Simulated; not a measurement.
# N8Zn2Se2, r2SCAN: a self-consistent calculation at fixed positions

Program: an electronic-structure code (development build), plane waves with its own PAW datasets. The cell is a known structure type with other elements put in, at an estimated volume. It was generated, and needn't be a real material.

## Input

Lengths are in Å, energies in eV and positions fractional. Keys for the starting density, mixing and convergence are left out.

```yaml
crystal:
  lattice:
    - [6.438628, 0.0, 0.0]
    - [0.0, 4.716552, 0.0]
    - [0.0, 0.0, 4.772224]
  atoms:
    - { symbol: "N", position: [0.0, 0.667, 0.4164] }
    - { symbol: "N", position: [0.5, 0.333, 0.9164] }
    - { symbol: Zn, position: [0.0, 0.85409, 0.0] }
    - { symbol: Zn, position: [0.5, 0.14591, 0.5] }
    - { symbol: "N", position: [0.0, 0.2996, 0.8072] }
    - { symbol: "N", position: [0.5, 0.7004, 0.3072] }
    - { symbol: Se, position: [0.0, 0.34047, 0.4806] }
    - { symbol: Se, position: [0.5, 0.65953, 0.9806] }
    - { symbol: "N", position: [0.6924, 0.8096, 0.8338] }
    - { symbol: "N", position: [0.8076, 0.1904, 0.3338] }
    - { symbol: "N", position: [0.3076, 0.8096, 0.8338] }
    - { symbol: "N", position: [0.1924, 0.1904, 0.3338] }
kpoints:
  mp_grid: { grid: [3, 4, 4], shift: [0.0, 0.0, 0.5] }
magnetization:
  spin_polarized: false
scf:
  occupations: { method: fermi_dirac }
  lower_state_search: "off"
hamiltonian:
  pseudopotentials: { kind: paw }
  xc: r2scan
basis:
  ecutwfc: 500
```

## Result

- Free energy: -20657.7928 eV per cell, -1721.4827 eV per atom (its zero depends on the PAW datasets)
- Energy extrapolated to zero smearing: -20657.6258 eV per cell
- Valence electrons: 96
- k-points at the start of the run: 12
- Spin: not polarised

Electrons near each atom are the smooth valence density's integral over a sphere (radii in Å: N 1.02, Zn 1.40, Se 1.40). The spheres may overlap, only waves up to 11 Å⁻¹ are summed, and the values aren't ionic charges.

| Atom | Electrons |
|---|---|
| N 1 | 5.03 |
| N 2 | 5.03 |
| Zn 3 | 11.07 |
| Zn 4 | 11.07 |
| N 5 | 5.03 |
| N 6 | 5.03 |
| Se 7 | 19.00 |
| Se 8 | 19.00 |
| N 9 | 5.00 |
| N 10 | 5.00 |
| N 11 | 5.00 |
| N 12 | 5.00 |

Long-wave Fourier components of the smooth valence density, as its integral over the cell times exp(-iG·r), in electrons:

| h k l | d, Å | Re | Im |
|---|---|---|---|
| 0 1 0 | 4.717 | -2.46 | 0.00 |
| 1 0 1 | 3.834 | -12.1 | -4.31 |
| 1 0 -1 | 3.834 | -12.1 | 4.31 |
| 1 1 0 | 3.805 | 0.00 | -11.3 |
| 1 -1 0 | 3.805 | 0.00 | 11.3 |
| 0 1 1 | 3.355 | -4.34 | 31.7 |
| 0 1 -1 | 3.355 | 4.34 | 31.7 |
| 2 0 0 | 3.219 | 43.0 | 0.00 |
| 1 1 1 | 2.975 | 22.7 | -0.38 |
| 1 1 -1 | 2.975 | 22.7 | 0.38 |
| 1 -1 1 | 2.975 | 22.7 | -0.38 |
| 1 -1 -1 | 2.975 | 22.7 | 0.38 |
| 2 1 0 | 2.659 | -9.37 | 0.00 |
| 2 -1 0 | 2.659 | -9.37 | 0.00 |

This state isn't known to be the ground state.
